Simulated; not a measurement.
# CoCl2, a composed functional: a self-consistent calculation at fixed positions

Program: an electronic-structure code (development build), plane waves with its own PAW datasets. The cell is a slab in vacuum. It was generated, and needn't be a real material.

## Input

Lengths are in Å, energies in eV and positions fractional. Keys for the starting density, mixing and convergence are left out.

```yaml
crystal:
  lattice:
    - [3.493215, 0.0, 0.0]
    - [-1.858793, 5.954673, 0.0]
    - [0.0, 0.0, 19.37392555]
  atoms:
    - { symbol: Co, position: [0.779439, 0.046566, 0.49824257] }
    - { symbol: Cl, position: [0.157229, 0.88809, 0.56126599] }
    - { symbol: Cl, position: [0.386294, 0.255957, 0.43873401] }
kpoints:
  mp_grid: { grid: [5, 3, 1], shift: [0.5, 0.0, 0.0] }
magnetization:
  spin_polarized: false
scf:
  occupations: { method: fermi_dirac, width: 0.0176 }
  lower_state_search: "off"
hamiltonian:
  pseudopotentials: { kind: paw }
  xc:
    exchange: { pbe: { weight: 1.0, kappa: 0.898, mu: 0.1345 } }
    correlation: pbe
efield:
  axis: 3
  dipole_correction: true
  amplitude: -0.281
basis:
  ecutwfc: 420
```

## Result

- Free energy: -7214.6614 eV per cell, -2404.8871 eV per atom (its zero depends on the PAW datasets)
- Energy extrapolated to zero smearing: -7214.6491 eV per cell
- Valence electrons: 31
- k-points at the start of the run: 8
- Spin: not polarised

Electrons near each atom are the smooth valence density's integral over a sphere (radii in Å: Co 1.39, Cl 1.28). The spheres may overlap, only waves up to 11 Å⁻¹ are summed, and the values aren't ionic charges.

| Atom | Electrons |
|---|---|
| Co 1 | 16.23 |
| Cl 2 | 6.16 |
| Cl 3 | 6.10 |

Long-wave Fourier components of the smooth valence density, as its integral over the cell times exp(-iG·r), in electrons:

| h k l | d, Å | Re | Im |
|---|---|---|---|
| 0 0 1 | 19.374 | -29.6 | -0.16 |
| 0 0 2 | 9.687 | 25.7 | 0.32 |
| 0 0 3 | 6.458 | -20.5 | -0.47 |
| 0 1 0 | 5.955 | 19.0 | -6.55 |
| 0 1 1 | 5.692 | -22.1 | 7.89 |
| 0 1 -1 | 5.692 | -14.9 | 4.76 |
| 0 1 2 | 5.073 | 23.5 | -8.45 |
| 0 1 -2 | 5.073 | 10.8 | -2.99 |
| 0 0 4 | 4.843 | 15.2 | 0.61 |
| 0 1 3 | 4.378 | -22.9 | 8.10 |
| 0 1 -3 | 4.378 | -7.55 | 1.66 |
| 0 0 5 | 3.875 | -10.8 | -0.73 |
| 0 1 4 | 3.757 | 20.7 | -7.00 |
| 0 1 -4 | 3.757 | 5.71 | -1.02 |

This state isn't known to be the ground state.
